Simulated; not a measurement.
# O2N4H8C2, r2SCAN: a self-consistent calculation at fixed positions

Program: an electronic-structure code (development build), plane waves with its own PAW datasets. The cell matches entry 1566513 of the Crystallography Open Database, at 1.029 times its volume per atom.

## Input

Lengths are in Å, energies in eV and positions fractional. Keys for the starting density, mixing and convergence are left out.

```yaml
crystal:
  lattice:
    - [5.63158511, 0.0, 0.0]
    - [0.0, 5.63158511, 0.0]
    - [0.0, 0.0, 4.7310161]
  atoms:
    - { symbol: O, position: [0.0, 0.5, 0.59627] }
    - { symbol: O, position: [0.5, 0.0, 0.40373] }
    - { symbol: "N", position: [0.14476, 0.64476, 0.17853] }
    - { symbol: "N", position: [0.64476, 0.85524, 0.82147] }
    - { symbol: "N", position: [0.85524, 0.35524, 0.17853] }
    - { symbol: "N", position: [0.35524, 0.14476, 0.82147] }
    - { symbol: H, position: [0.2547, 0.7547, 0.2851] }
    - { symbol: H, position: [0.7547, 0.7453, 0.7149] }
    - { symbol: H, position: [0.7453, 0.2453, 0.2851] }
    - { symbol: H, position: [0.2453, 0.2547, 0.7149] }
    - { symbol: H, position: [0.1431, 0.6431, 0.9644] }
    - { symbol: H, position: [0.6431, 0.8569, 0.0356] }
    - { symbol: H, position: [0.8569, 0.3569, 0.9644] }
    - { symbol: H, position: [0.3569, 0.1431, 0.0356] }
    - { symbol: C, position: [0.0, 0.5, 0.32825] }
    - { symbol: C, position: [0.5, 0.0, 0.67175] }
kpoints:
  mp_grid: { grid: [3, 3, 4], shift: [0.0, 0.0, 0.0] }
magnetization:
  spin_polarized: false
scf:
  occupations: { method: fermi_dirac, width: 0.0272 }
hamiltonian:
  pseudopotentials: { kind: paw }
  xc: r2scan
basis:
  ecutwfc: 500
```

## Result

- Free energy: -3310.8385 eV per cell, -206.9274 eV per atom (its zero depends on the PAW datasets)
- Energy extrapolated to zero smearing: -3310.8385 eV per cell
- Valence electrons: 48
- k-points at the start of the run: 9
- Spin: not polarised

Electrons near each atom are the smooth valence density's integral over a sphere (radii in Å: O 0.95, N 1.02, H 0.66, C 1.06). The spheres may overlap, only waves up to 11 Å⁻¹ are summed, and the values aren't ionic charges.

| Atom | Electrons |
|---|---|
| O 1 | 5.98 |
| O 2 | 5.98 |
| N 3 | 5.64 |
| N 4 | 5.64 |
| N 5 | 5.64 |
| N 6 | 5.64 |
| H 7 | 0.95 |
| H 8 | 0.95 |
| H 9 | 0.95 |
| H 10 | 0.95 |
| H 11 | 0.95 |
| H 12 | 0.95 |
| H 13 | 0.95 |
| H 14 | 0.95 |
| C 15 | 5.51 |
| C 16 | 5.51 |

Long-wave Fourier components of the smooth valence density, as its integral over the cell times exp(-iG·r), in electrons:

| h k l | d, Å | Re | Im |
|---|---|---|---|
| 0 0 1 | 4.731 | -1.85 | 0.00 |
| 1 1 0 | 3.982 | -22.7 | 0.00 |
| 1 -1 0 | 3.982 | -22.7 | 0.00 |
| 0 1 1 | 3.622 | 0.00 | 6.93 |
| 0 1 -1 | 3.622 | 0.00 | -6.93 |
| 1 0 1 | 3.622 | 0.00 | -6.93 |
| 1 0 -1 | 3.622 | 0.00 | 6.93 |
| 1 1 1 | 3.047 | 6.39 | -9.77 |
| 1 1 -1 | 3.047 | 6.39 | 9.77 |
| 1 -1 1 | 3.047 | 6.39 | 9.77 |
| 1 -1 -1 | 3.047 | 6.39 | -9.77 |
| 0 2 0 | 2.816 | 6.74 | 0.00 |
| 2 0 0 | 2.816 | 6.74 | 0.00 |
| 1 2 0 | 2.518 | -10.5 | 0.00 |

This state isn't known to be the ground state.
